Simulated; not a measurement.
# N6Mg6B2, a composed functional: a self-consistent calculation at fixed positions

Program: an electronic-structure code (development build), plane waves with its own PAW datasets. The cell is strained, with displaced atoms. It was generated, and needn't be a real material.

## Input

Lengths are in Å, energies in eV and positions fractional. Keys for the starting density, mixing and convergence are left out.

```yaml
crystal:
  lattice:
    - [1.743544, 3.09614, 0.0111]
    - [-1.818022, 3.139146, 0.023084]
    - [-0.054215, 0.089287, 16.20254]
  atoms:
    - { symbol: "N", position: [0.321235, 0.432384, 0.253561] }
    - { symbol: "N", position: [0.649523, 0.671613, 0.75384] }
    - { symbol: "N", position: [0.00313, 0.011312, 0.081255] }
    - { symbol: "N", position: [0.039814, 0.998957, 0.58118] }
    - { symbol: "N", position: [0.975077, 0.006008, 0.416984] }
    - { symbol: "N", position: [0.038882, 0.94154, 0.913889] }
    - { symbol: Mg, position: [0.323616, 0.372817, 0.119871] }
    - { symbol: Mg, position: [0.698768, 0.690331, 0.629006] }
    - { symbol: Mg, position: [0.337268, 0.295467, 0.376553] }
    - { symbol: Mg, position: [0.622915, 0.708155, 0.880275] }
    - { symbol: Mg, position: [0.95987, 0.044037, 0.247955] }
    - { symbol: Mg, position: [0.992407, 0.976017, 0.757522] }
    - { symbol: B, position: [0.005965, 0.989567, 0.995507] }
    - { symbol: B, position: [0.972618, 0.995907, 0.489138] }
kpoints:
  mp_grid: { grid: [6, 6, 2], shift: [0.0, 0.0, 0.0] }
magnetization:
  spin_polarized: false
scf:
  occupations: { method: fermi_dirac }
  lower_state_search: "off"
hamiltonian:
  pseudopotentials: { kind: paw }
  xc:
    exchange: { pbe: { weight: 1.0, kappa: 0.903, mu: 0.2583 } }
    correlation: lda
basis:
  ecutwfc: 420
```

## Result

- Free energy: -14346.8970 eV per cell, -1024.7784 eV per atom (its zero depends on the PAW datasets)
- Energy extrapolated to zero smearing: -14346.8966 eV per cell
- Valence electrons: 96
- k-points at the start of the run: 40
- Spin: not polarised

Electrons near each atom are the smooth valence density's integral over a sphere (radii in Å: N 1.02, Mg 1.40, B 1.15). The spheres may overlap, only waves up to 11 Å⁻¹ are summed, and the values aren't ionic charges.

| Atom | Electrons |
|---|---|
| N 1 | 4.99 |
| N 2 | 5.01 |
| N 3 | 5.15 |
| N 4 | 4.99 |
| N 5 | 5.46 |
| N 6 | 5.27 |
| Mg 7 | 9.29 |
| Mg 8 | 9.34 |
| Mg 9 | 9.38 |
| Mg 10 | 9.65 |
| Mg 11 | 9.60 |
| Mg 12 | 9.51 |
| B 13 | 4.28 |
| B 14 | 4.58 |

Long-wave Fourier components of the smooth valence density, as its integral over the cell times exp(-iG·r), in electrons:

| h k l | d, Å | Re | Im |
|---|---|---|---|
| 0 0 1 | 16.201 | 1.05 | 0.22 |
| 0 0 2 | 8.101 | -12.6 | 1.71 |
| 0 0 3 | 5.401 | -0.36 | -0.72 |
| 0 0 4 | 4.050 | -11.8 | -0.63 |
| 0 0 5 | 3.240 | 0.22 | -1.61 |
| 0 1 0 | 3.124 | 14.5 | 3.62 |
| 1 1 0 | 3.117 | 13.8 | 2.82 |
| 0 1 1 | 3.074 | -28.3 | 6.22 |
| 1 1 1 | 3.067 | 25.2 | -3.42 |
| 0 1 -1 | 3.061 | 25.2 | -0.50 |
| 1 0 0 | 3.061 | 12.9 | -0.07 |
| 1 1 -1 | 3.054 | -18.4 | 3.25 |
| 1 0 -1 | 3.007 | 19.2 | -1.15 |
| 1 0 1 | 3.007 | -22.0 | -2.81 |

This state isn't known to be the ground state.
